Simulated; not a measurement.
# C2Cu2Al4Ni4, PBE: a self-consistent calculation at fixed positions

Program: an electronic-structure code (development build), plane waves with its own PAW datasets. The cell is a stack of two films. It was generated, and needn't be a real material.

## Input

Lengths are in Å, energies in eV and positions fractional. Keys for the starting density, mixing and convergence are left out.

```yaml
crystal:
  lattice:
    - [2.863846, 0.005783, 0.010786]
    - [0.005783, 2.847685, -0.00238]
    - [0.069238, -0.015278, 18.259214]
  atoms:
    - { symbol: C, position: [0.966865, 0.727793, 0.032806] }
    - { symbol: C, position: [0.983642, 0.725006, 0.172646] }
    - { symbol: Cu, position: [0.449027, 0.271766, 0.10504] }
    - { symbol: Cu, position: [0.504042, 0.234446, 0.242205] }
    - { symbol: Al, position: [0.742891, 0.023721, 0.429648] }
    - { symbol: Al, position: [0.750433, 0.060805, 0.607012] }
    - { symbol: Al, position: [0.757828, 0.047477, 0.779984] }
    - { symbol: Al, position: [0.731662, 0.066404, 0.960309] }
    - { symbol: Ni, position: [0.254707, 0.562371, 0.339107] }
    - { symbol: Ni, position: [0.228835, 0.581388, 0.511072] }
    - { symbol: Ni, position: [0.233202, 0.568694, 0.691357] }
    - { symbol: Ni, position: [0.233691, 0.563745, 0.865658] }
kpoints:
  mp_grid: { grid: [6, 6, 1], shift: [0.0, 0.5, 0.5] }
magnetization:
  spin_polarized: false
scf:
  occupations: { method: fermi_dirac }
  lower_state_search: "off"
hamiltonian:
  pseudopotentials: { kind: paw }
  xc: pbe
basis:
  ecutwfc: 420
```

## Result

- Free energy: -39256.7968 eV per cell, -3271.3997 eV per atom (its zero depends on the PAW datasets)
- Energy extrapolated to zero smearing: -39256.6960 eV per cell
- Valence electrons: 130
- k-points at the start of the run: 18
- Spin: not polarised

Electrons near each atom are the smooth valence density's integral over a sphere (radii in Å: C 1.06, Cu 1.40, Al 1.40, Ni 1.38). The spheres may overlap, only waves up to 11 Å⁻¹ are summed, and the values aren't ionic charges.

| Atom | Electrons |
|---|---|
| C 1 | 3.57 |
| C 2 | 3.32 |
| Cu 3 | 18.53 |
| Cu 4 | 18.64 |
| Al 5 | 2.40 |
| Al 6 | 2.31 |
| Al 7 | 2.38 |
| Al 8 | 2.70 |
| Ni 9 | 17.67 |
| Ni 10 | 17.75 |
| Ni 11 | 17.78 |
| Ni 12 | 17.68 |

Long-wave Fourier components of the smooth valence density, as its integral over the cell times exp(-iG·r), in electrons:

| h k l | d, Å | Re | Im |
|---|---|---|---|
| 0 0 1 | 18.259 | -1.88 | -14.5 |
| 0 0 2 | 9.129 | -15.6 | -3.73 |
| 0 0 3 | 6.086 | -7.90 | 2.86 |
| 0 0 4 | 4.565 | -5.40 | -7.85 |
| 0 0 5 | 3.652 | -46.0 | -10.7 |
| 0 0 6 | 3.043 | 17.0 | -27.0 |
| 1 0 0 | 2.864 | -19.3 | -54.8 |
| 0 1 0 | 2.848 | -47.8 | -1.98 |
| 1 0 1 | 2.833 | -0.13 | 35.9 |
| 1 0 -1 | 2.826 | -18.6 | -9.91 |
| 0 1 -1 | 2.814 | 37.4 | -6.23 |
| 0 1 1 | 2.813 | -13.2 | -26.4 |
| 1 0 2 | 2.738 | 22.0 | 14.5 |
| 1 0 -2 | 2.727 | 2.04 | -8.35 |

This state isn't known to be the ground state.
